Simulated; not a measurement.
# Mn6Zn2N2, PBE: a self-consistent calculation at fixed positions

Program: an electronic-structure code (development build), plane waves with its own PAW datasets. The cell is strained, with displaced atoms. It was generated, and needn't be a real material.

## Input

Lengths are in Å, energies in eV and positions fractional. Keys for the starting density, mixing and convergence are left out.

```yaml
crystal:
  lattice:
    - [3.782617, 0.09889, -3.889494]
    - [0.044375, 3.968654, -0.054515]
    - [3.940244, -0.010141, 4.047121]
  atoms:
    - { symbol: Mn, position: [0.256476, 0.475538, 0.757681] }
    - { symbol: Mn, position: [0.758356, 0.452449, 0.259504] }
    - { symbol: Mn, position: [0.006628, 0.978866, 0.514579] }
    - { symbol: Mn, position: [0.528363, 0.965893, 0.966558] }
    - { symbol: Mn, position: [0.250029, 0.557775, 0.222412] }
    - { symbol: Mn, position: [0.798733, 0.475304, 0.73835] }
    - { symbol: Zn, position: [0.007356, 0.046993, 0.994837] }
    - { symbol: Zn, position: [0.483158, 0.028873, 0.496357] }
    - { symbol: "N", position: [0.994469, 0.461355, 0.531109] }
    - { symbol: "N", position: [0.505652, 0.491154, 0.998785] }
kpoints:
  mp_grid: { grid: [4, 5, 3], shift: [0.5, 0.5, 0.5] }
magnetization:
  spin_polarized: false
scf:
  occupations: { method: fermi_dirac }
  lower_state_search: "off"
hamiltonian:
  pseudopotentials: { kind: paw }
  xc: pbe
basis:
  ecutwfc: 420
```

## Result

- Free energy: -30797.5121 eV per cell, -3079.7512 eV per atom (its zero depends on the PAW datasets)
- Energy extrapolated to zero smearing: -30797.2240 eV per cell
- Valence electrons: 124
- k-points at the start of the run: 30
- Spin: not polarised

Electrons near each atom are the smooth valence density's integral over a sphere (radii in Å: Mn 1.40, Zn 1.40, N 1.02). The spheres may overlap, only waves up to 11 Å⁻¹ are summed, and the values aren't ionic charges.

| Atom | Electrons |
|---|---|
| Mn 1 | 15.19 |
| Mn 2 | 14.83 |
| Mn 3 | 14.87 |
| Mn 4 | 14.79 |
| Mn 5 | 14.69 |
| Mn 6 | 15.62 |
| Zn 7 | 11.47 |
| Zn 8 | 11.32 |
| N 9 | 5.42 |
| N 10 | 5.09 |

Long-wave Fourier components of the smooth valence density, as its integral over the cell times exp(-iG·r), in electrons:

| h k l | d, Å | Re | Im |
|---|---|---|---|
| 0 0 1 | 5.646 | 1.03 | 5.18 |
| 1 0 0 | 5.421 | 4.41 | -0.13 |
| 0 1 0 | 3.967 | -11.7 | -4.51 |
| 1 0 -1 | 3.965 | -12.6 | -3.50 |
| 1 0 1 | 3.858 | -11.8 | 1.32 |
| 1 1 0 | 3.257 | 3.29 | -2.94 |
| 0 1 -1 | 3.250 | -5.22 | -0.11 |
| 0 1 1 | 3.241 | 1.93 | 2.93 |
| 1 -1 0 | 3.148 | -9.43 | 3.24 |
| 1 1 -1 | 2.845 | 2.98 | 9.77 |
| 0 0 2 | 2.823 | 2.05 | -0.77 |
| 1 1 1 | 2.799 | 2.39 | -10.2 |
| 1 -1 -1 | 2.765 | 4.86 | 8.92 |
| 1 -1 1 | 2.734 | 1.01 | 15.2 |

This state isn't known to be the ground state.
